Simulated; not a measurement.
# Ga2SiMn3Dy3, PBE: a self-consistent calculation at fixed positions

Program: an electronic-structure code (development build), plane waves with its own PAW datasets. The cell is strained, with displaced atoms. It was generated, and needn't be a real material.

## Input

Lengths are in Å, energies in eV and positions fractional. Keys for the starting density, mixing and convergence are left out.

```yaml
crystal:
  lattice:
    - [7.111806, 0.018189, 0.020104]
    - [-3.540151, 6.153134, -0.046107]
    - [0.012274, -0.025417, 4.392719]
  atoms:
    - { symbol: Ga, position: [0.300327, 0.638374, 0.977765] }
    - { symbol: Ga, position: [0.669326, 0.308462, 0.00791] }
    - { symbol: Si, position: [0.978522, 0.995568, 0.593187] }
    - { symbol: Mn, position: [0.24654, 0.990433, 0.010761] }
    - { symbol: Mn, position: [0.753217, 0.752005, 0.069201] }
    - { symbol: Mn, position: [0.95782, 0.221525, 0.99152] }
    - { symbol: Dy, position: [0.574569, 0.945895, 0.536082] }
    - { symbol: Dy, position: [0.420277, 0.471377, 0.455978] }
    - { symbol: Dy, position: [0.9936, 0.577272, 0.478104] }
kpoints:
  mp_grid: { grid: [3, 3, 4], shift: [0.5, 0.5, 0.0] }
magnetization:
  spin_polarized: false
scf:
  occupations: { method: fermi_dirac }
  lower_state_search: "off"
hamiltonian:
  pseudopotentials: { kind: paw }
  xc: pbe
basis:
  ecutwfc: 420
```

## Result

- Free energy: -51701.5159 eV per cell, -5744.6129 eV per atom (its zero depends on the PAW datasets)
- Energy extrapolated to zero smearing: -51700.2567 eV per cell
- Valence electrons: 135
- k-points at the start of the run: 19
- Spin: not polarised

Electrons near each atom are the smooth valence density's integral over a sphere (radii in Å: Ga 1.40, Si 1.40, Mn 1.40, Dy 1.40). The spheres may overlap, only waves up to 11 Å⁻¹ are summed, and the values aren't ionic charges.

| Atom | Electrons |
|---|---|
| Ga 1 | 12.21 |
| Ga 2 | 12.08 |
| Si 3 | 3.23 |
| Mn 4 | 14.06 |
| Mn 5 | 14.20 |
| Mn 6 | 14.30 |
| Dy 7 | 17.97 |
| Dy 8 | 17.95 |
| Dy 9 | 17.89 |

Long-wave Fourier components of the smooth valence density, as its integral over the cell times exp(-iG·r), in electrons:

| h k l | d, Å | Re | Im |
|---|---|---|---|
| 1 0 0 | 6.173 | -6.18 | 3.29 |
| 0 1 0 | 6.162 | -8.84 | 10.1 |
| 1 -1 0 | 6.146 | -9.47 | 10.6 |
| 0 0 1 | 4.392 | 10.0 | -6.08 |
| 0 1 -1 | 3.597 | 11.9 | -18.9 |
| 1 -1 1 | 3.592 | -0.42 | -15.3 |
| 1 0 -1 | 3.580 | 10.1 | 1.00 |
| 1 0 1 | 3.577 | 14.9 | 0.71 |
| 1 1 0 | 3.565 | -0.72 | 0.81 |
| 0 1 1 | 3.557 | 18.1 | -2.63 |
| 2 -1 0 | 3.556 | -11.6 | -8.20 |
| 1 -1 -1 | 3.556 | 9.90 | 1.83 |
| 1 -2 0 | 3.549 | -3.93 | -3.48 |
| 2 0 0 | 3.087 | 4.20 | 4.83 |

This state isn't known to be the ground state.
